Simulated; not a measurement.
# TeH2, PBE: a self-consistent calculation at fixed positions

Program: an electronic-structure code (development build), plane waves with its own PAW datasets. The cell is a known structure type with other elements put in, then strained and with its atoms displaced. It was generated, and needn't be a real material.

## Input

Lengths are in Å, energies in eV and positions fractional. Keys for the starting density, mixing and convergence are left out.

```yaml
crystal:
  lattice:
    - [-0.039952, 2.572714, 2.628757]
    - [2.524903, 0.024016, 2.564789]
    - [2.536751, 2.520594, 0.012168]
  atoms:
    - { symbol: Te, position: [0.026475, 0.956997, 0.007955] }
    - { symbol: H, position: [0.241207, 0.271496, 0.294485] }
    - { symbol: H, position: [0.73339, 0.747341, 0.789385] }
kpoints:
  mp_grid: { grid: [6, 6, 6], shift: [0.5, 0.5, 0.0] }
magnetization:
  spin_polarized: false
scf:
  occupations: { method: fermi_dirac }
  lower_state_search: "off"
hamiltonian:
  pseudopotentials: { kind: paw }
  xc: pbe
basis:
  ecutwfc: 420
```

## Result

- Free energy: -7009.3272 eV per cell, -2336.4424 eV per atom (its zero depends on the PAW datasets)
- Energy extrapolated to zero smearing: -7009.3154 eV per cell
- Valence electrons: 18
- k-points at the start of the run: 108
- Spin: not polarised

Electrons near each atom are the smooth valence density's integral over a sphere (radii in Å: Te 1.40, H 0.66). The spheres may overlap, only waves up to 11 Å⁻¹ are summed, and the values aren't ionic charges.

| Atom | Electrons |
|---|---|
| Te 1 | 14.10 |
| H 2 | 0.60 |
| H 3 | 0.58 |

Long-wave Fourier components of the smooth valence density, as the integral over the cell of the density times exp(-iG·r), in electrons:

| h k l | d, Å | Re | Im |
|---|---|---|---|
| 1 0 0 | 3.014 | 9.23 | -1.56 |
| 1 1 1 | 2.952 | 9.36 | 0.46 |
| 0 0 1 | 2.933 | 9.15 | -0.46 |
| 0 1 0 | 2.916 | 8.71 | 2.44 |
| 1 1 0 | 2.589 | 6.96 | 0.82 |
| 0 1 1 | 2.550 | 6.73 | 2.11 |
| 1 0 1 | 2.534 | 6.67 | -1.51 |
| 2 1 1 | 1.838 | 5.97 | -0.71 |
| 1 0 -1 | 1.835 | 5.91 | -0.35 |
| 1 -1 0 | 1.807 | 5.36 | -2.05 |
| 1 2 1 | 1.799 | 5.50 | 1.40 |
| 1 1 2 | 1.788 | 5.67 | -0.33 |
| 0 1 -1 | 1.785 | 5.48 | 1.72 |
| 2 1 0 | 1.579 | 4.24 | -0.22 |

This state isn't known to be the ground state.
